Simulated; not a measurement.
# N4H8MnCl2, PBE: a self-consistent calculation at fixed positions

Program: an electronic-structure code (development build), plane waves with its own PAW datasets. The cell is strained, with displaced atoms. It was generated, and needn't be a real material.

## Input

Lengths are in Å, energies in eV and positions fractional. Keys for the starting density, mixing and convergence are left out.

```yaml
crystal:
  lattice:
    - [4.389538, 4.008835, 0.056783]
    - [4.311812, -3.920726, 0.202408]
    - [0.980636, 0.086282, -4.030366]
  atoms:
    - { symbol: "N", position: [0.256221, 0.838765, 0.615869] }
    - { symbol: "N", position: [0.145695, 0.741886, 0.388048] }
    - { symbol: "N", position: [0.755552, 0.143617, 0.373627] }
    - { symbol: "N", position: [0.855626, 0.244659, 0.6104] }
    - { symbol: H, position: [0.330218, 0.983014, 0.475818] }
    - { symbol: H, position: [0.011168, 0.682798, 0.503123] }
    - { symbol: H, position: [0.664625, 0.010312, 0.517479] }
    - { symbol: H, position: [0.980561, 0.317041, 0.499509] }
    - { symbol: Mn, position: [0.997291, 0.004906, 0.018729] }
    - { symbol: Cl, position: [0.275876, 0.28148, 0.022121] }
    - { symbol: Cl, position: [0.719261, 0.713588, 0.000797] }
    - { symbol: H, position: [0.363962, 0.729662, 0.692231] }
    - { symbol: H, position: [0.26742, 0.623299, 0.298101] }
    - { symbol: H, position: [0.63763, 0.260853, 0.302926] }
    - { symbol: H, position: [0.732739, 0.356832, 0.694763] }
kpoints:
  mp_grid: { grid: [3, 3, 5], shift: [0.5, 0.0, 0.0] }
magnetization:
  spin_polarized: false
scf:
  occupations: { method: fermi_dirac }
  lower_state_search: "off"
hamiltonian:
  pseudopotentials: { kind: paw }
  xc: pbe
basis:
  ecutwfc: 420
```

## Result

- Free energy: -7723.0948 eV per cell, -514.8730 eV per atom (its zero depends on the PAW datasets)
- Energy extrapolated to zero smearing: -7722.9659 eV per cell
- Valence electrons: 57
- k-points at the start of the run: 23
- Spin: not polarised

Electrons near each atom are the smooth valence density's integral over a sphere (radii in Å: N 1.02, H 0.66, Mn 1.40, Cl 1.28). The spheres may overlap, only waves up to 11 Å⁻¹ are summed, and the values aren't ionic charges.

| Atom | Electrons |
|---|---|
| N 1 | 5.57 |
| N 2 | 5.60 |
| N 3 | 5.53 |
| N 4 | 5.64 |
| H 5 | 0.92 |
| H 6 | 1.16 |
| H 7 | 0.91 |
| H 8 | 1.20 |
| Mn 9 | 14.42 |
| Cl 10 | 6.23 |
| Cl 11 | 6.22 |
| H 12 | 1.15 |
| H 13 | 0.98 |
| H 14 | 1.02 |
| H 15 | 1.04 |

Long-wave Fourier components of the smooth valence density, as its integral over the cell times exp(-iG·r), in electrons:

| h k l | d, Å | Re | Im |
|---|---|---|---|
| 1 0 0 | 5.833 | 16.4 | 0.20 |
| 0 1 0 | 5.769 | 15.7 | -0.17 |
| 1 1 0 | 4.258 | 17.3 | -0.06 |
| 0 0 1 | 4.056 | 6.19 | -2.35 |
| 1 -1 0 | 3.962 | 5.30 | 1.54 |
| 1 0 1 | 3.631 | 6.39 | -1.06 |
| 0 1 1 | 3.509 | 5.77 | -1.97 |
| 1 1 1 | 3.297 | 2.49 | -1.16 |
| 0 1 -1 | 3.155 | 6.02 | 0.68 |
| 1 0 -1 | 3.093 | 5.32 | 1.63 |
| 2 0 0 | 2.917 | -5.11 | 0.70 |
| 1 -1 1 | 2.889 | 26.1 | -1.66 |
| 0 2 0 | 2.885 | -5.51 | -1.63 |
| 1 -1 -1 | 2.782 | 25.1 | 1.63 |

This state isn't known to be the ground state.
